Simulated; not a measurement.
# Li2S2O6F2, a composed functional: a self-consistent calculation at fixed positions

Program: an electronic-structure code (development build), plane waves with its own PAW datasets. The cell is strained, with displaced atoms. It was generated, and needn't be a real material.

## Input

Lengths are in Å, energies in eV and positions fractional. Keys for the starting density, mixing and convergence are left out.

```yaml
crystal:
  lattice:
    - [4.206692, 3.837152, -0.015151]
    - [4.200438, -3.830143, 0.030197]
    - [-0.008774, 0.029637, -4.88885]
  atoms:
    - { symbol: Li, position: [0.192116, 0.804164, 0.009144] }
    - { symbol: Li, position: [0.806934, 0.19708, 0.00595] }
    - { symbol: S, position: [0.288247, 0.287187, 0.727161] }
    - { symbol: S, position: [0.704617, 0.706006, 0.274074] }
    - { symbol: O, position: [0.531985, 0.215267, 0.786304] }
    - { symbol: O, position: [0.780907, 0.465225, 0.215074] }
    - { symbol: O, position: [0.465002, 0.788163, 0.213498] }
    - { symbol: O, position: [0.210711, 0.527901, 0.773309] }
    - { symbol: F, position: [0.268183, 0.27092, 0.417179] }
    - { symbol: F, position: [0.725964, 0.735059, 0.577732] }
    - { symbol: O, position: [0.132347, 0.128773, 0.821603] }
    - { symbol: O, position: [0.867757, 0.86314, 0.170681] }
kpoints:
  mp_grid: { grid: [3, 3, 4], shift: [0.0, 0.5, 0.0] }
magnetization:
  spin_polarized: false
scf:
  occupations: { method: gaussian, width: 0.0179 }
  lower_state_search: "off"
hamiltonian:
  pseudopotentials: { kind: paw }
  xc: { exchange: rpbe, correlation: lyp }
basis:
  ecutwfc: 420
```

## Result

- Free energy: -7266.4911 eV per cell, -605.5409 eV per atom (its zero depends on the PAW datasets)
- Energy extrapolated to zero smearing: -7266.4911 eV per cell
- Valence electrons: 68
- k-points at the start of the run: 19
- Spin: not polarised

Electrons near each atom are the smooth valence density's integral over a sphere (radii in Å: Li 1.40, S 1.32, O 0.95, F 0.96). The spheres may overlap, only waves up to 11 Å⁻¹ are summed, and the values aren't ionic charges.

| Atom | Electrons |
|---|---|
| Li 1 | 3.49 |
| Li 2 | 3.55 |
| S 3 | 10.93 |
| S 4 | 10.83 |
| O 5 | 5.99 |
| O 6 | 6.03 |
| O 7 | 6.01 |
| O 8 | 6.04 |
| F 9 | 6.88 |
| F 10 | 6.89 |
| O 11 | 6.08 |
| O 12 | 6.03 |

Long-wave Fourier components of the smooth valence density, as its integral over the cell times exp(-iG·r), in electrons:

| h k l | d, Å | Re | Im |
|---|---|---|---|
| 1 0 0 | 5.670 | -3.24 | -0.13 |
| 0 1 0 | 5.660 | -2.98 | -0.11 |
| 0 0 1 | 4.889 | 1.80 | -0.19 |
| 1 1 0 | 4.204 | -14.9 | -0.25 |
| 1 -1 0 | 3.833 | 16.6 | 0.06 |
| 0 1 -1 | 3.720 | -9.87 | -0.19 |
| 1 0 1 | 3.714 | 18.5 | 0.73 |
| 1 0 -1 | 3.691 | -9.95 | 0.15 |
| 0 1 1 | 3.679 | 18.7 | 0.22 |
| 1 1 -1 | 3.193 | 24.4 | 0.27 |
| 1 1 1 | 3.182 | 2.19 | -0.47 |
| 1 -1 1 | 3.034 | -10.6 | -0.62 |
| 1 -1 -1 | 2.999 | -9.99 | -0.97 |
| 2 0 0 | 2.835 | -16.9 | -0.80 |

This state isn't known to be the ground state.
